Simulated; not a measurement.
# Ti2N2Br2, PBEsol: a self-consistent calculation at fixed positions

Program: an electronic-structure code (development build), plane waves with its own PAW datasets. The cell is a slab in vacuum. It was generated, and needn't be a real material.

## Input

Lengths are in Å, energies in eV and positions fractional. Keys for the starting density, mixing and convergence are left out.

```yaml
crystal:
  lattice:
    - [3.955206, 0.0, 0.0]
    - [0.058008, 3.396945, 0.0]
    - [0.0, 0.0, 21.31312136]
  atoms:
    - { symbol: Ti, position: [0.935274, 0.521751, 0.53138255] }
    - { symbol: Ti, position: [0.450243, 0.037144, 0.46038256] }
    - { symbol: "N", position: [0.953971, 0.105526, 0.47496225] }
    - { symbol: "N", position: [0.47535, 0.509576, 0.52943593] }
    - { symbol: Br, position: [0.965951, 0.999313, 0.63007152] }
    - { symbol: Br, position: [0.484825, 0.506362, 0.36992849] }
kpoints:
  mp_grid: { grid: [5, 5, 1], shift: [0.5, 0.5, 0.0] }
magnetization:
  spin_polarized: false
scf:
  occupations: { method: fermi_dirac }
hamiltonian:
  pseudopotentials: { kind: paw }
  xc: pbesol
basis:
  ecutwfc: 420
efield:
  axis: 3
  dipole_correction: true
```

## Result

- Free energy: -11185.1486 eV per cell, -1864.1914 eV per atom (its zero depends on the PAW datasets)
- Energy extrapolated to zero smearing: -11185.1457 eV per cell
- Valence electrons: 48
- k-points at the start of the run: 13
- Spin: not polarised

Electrons near each atom are the smooth valence density's integral over a sphere (radii in Å: Ti 1.40, N 1.02, Br 1.40). The spheres may overlap, only waves up to 11 Å⁻¹ are summed, and the values aren't ionic charges.

| Atom | Electrons |
|---|---|
| Ti 1 | 11.75 |
| Ti 2 | 11.23 |
| N 3 | 4.97 |
| N 4 | 4.86 |
| Br 5 | 6.02 |
| Br 6 | 6.10 |

Long-wave Fourier components of the smooth valence density, as the integral over the cell of the density times exp(-iG·r), in electrons:

| h k l | d, Å | Re | Im |
|---|---|---|---|
| 0 0 1 | 21.313 | -42.3 | -0.44 |
| 0 0 2 | 10.657 | 28.8 | 0.77 |
| 0 0 3 | 7.104 | -15.6 | -0.92 |
| 0 0 4 | 5.328 | 8.69 | 0.87 |
| 0 0 5 | 4.263 | -7.95 | -0.64 |
| 1 0 0 | 3.955 | -0.47 | 1.81 |
| 1 0 1 | 3.888 | -1.61 | 6.34 |
| 1 0 -1 | 3.888 | 2.23 | -9.65 |
| 1 0 2 | 3.708 | 3.18 | -10.4 |
| 1 0 -2 | 3.708 | -3.00 | 13.0 |
| 0 0 6 | 3.552 | 9.02 | 0.27 |
| 1 0 3 | 3.455 | -3.94 | 9.02 |
| 1 0 -3 | 3.455 | 2.67 | -11.0 |
| 0 1 0 | 3.397 | -0.95 | -2.73 |

This state isn't known to be the ground state.
